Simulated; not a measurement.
# Tl2S4Ge2, r2SCAN: a self-consistent calculation at fixed positions

Program: an electronic-structure code (development build), plane waves with its own PAW datasets. The cell is a known structure type with other elements put in, then strained and with its atoms displaced. It was generated, and needn't be a real material.

## Input

Lengths are in Å, energies in eV and positions fractional. Keys for the starting density, mixing and convergence are left out.

```yaml
crystal:
  lattice:
    - [3.706091, 0.021831, -0.01222]
    - [-1.834139, 3.268725, 0.08535]
    - [-0.047822, 0.358067, 14.324409]
  atoms:
    - { symbol: Tl, position: [0.302769, 0.672386, 0.498397] }
    - { symbol: S, position: [0.998279, 0.979291, 0.339767] }
    - { symbol: S, position: [0.046805, 0.013642, 0.677686] }
    - { symbol: S, position: [0.351759, 0.629226, 0.173968] }
    - { symbol: S, position: [0.357111, 0.702531, 0.838144] }
    - { symbol: Tl, position: [0.9835, 0.01408, 0.985085] }
    - { symbol: Ge, position: [0.688342, 0.315031, 0.241962] }
    - { symbol: Ge, position: [0.703258, 0.38173, 0.75673] }
kpoints:
  mp_grid: { grid: [6, 6, 2], shift: [0.0, 0.0, 0.5] }
magnetization:
  spin_polarized: false
scf:
  occupations: { method: fermi_dirac, width: 0.1318 }
  lower_state_search: "off"
hamiltonian:
  pseudopotentials: { kind: paw }
  xc: r2scan
basis:
  ecutwfc: 500
```

## Result

- Free energy: -35147.2544 eV per cell, -4393.4068 eV per atom (its zero depends on the PAW datasets)
- Energy extrapolated to zero smearing: -35147.1469 eV per cell
- Valence electrons: 78
- k-points at the start of the run: 36
- Spin: not polarised

Electrons near each atom are the smooth valence density's integral over a sphere (radii in Å: Tl 1.40, S 1.32, Ge 1.40). The spheres may overlap, only waves up to 11 Å⁻¹ are summed, and the values aren't ionic charges.

| Atom | Electrons |
|---|---|
| Tl 1 | 11.19 |
| S 2 | 5.31 |
| S 3 | 5.41 |
| S 4 | 5.44 |
| S 5 | 5.44 |
| Tl 6 | 11.21 |
| Ge 7 | 13.03 |
| Ge 8 | 13.06 |

Long-wave Fourier components of the smooth valence density, as its integral over the cell times exp(-iG·r), in electrons:

| h k l | d, Å | Re | Im |
|---|---|---|---|
| 0 0 1 | 14.311 | 1.27 | 1.14 |
| 0 0 2 | 7.156 | -13.8 | 3.16 |
| 0 0 3 | 4.770 | -3.58 | 1.92 |
| 0 0 4 | 3.578 | 30.1 | 4.66 |
| 0 1 0 | 3.276 | -4.31 | -4.74 |
| 1 0 0 | 3.242 | 0.55 | 6.89 |
| 0 1 1 | 3.229 | 3.86 | -6.98 |
| 1 -1 0 | 3.209 | -5.38 | -4.79 |
| 1 0 1 | 3.175 | 5.00 | 8.24 |
| 0 1 -1 | 3.160 | 8.20 | -4.10 |
| 1 -1 -1 | 3.152 | 5.22 | -4.13 |
| 1 0 -1 | 3.150 | 4.63 | 4.96 |
| 1 -1 1 | 3.112 | 10.1 | 0.78 |
| 0 1 2 | 3.036 | 11.5 | 20.7 |

This state isn't known to be the ground state.
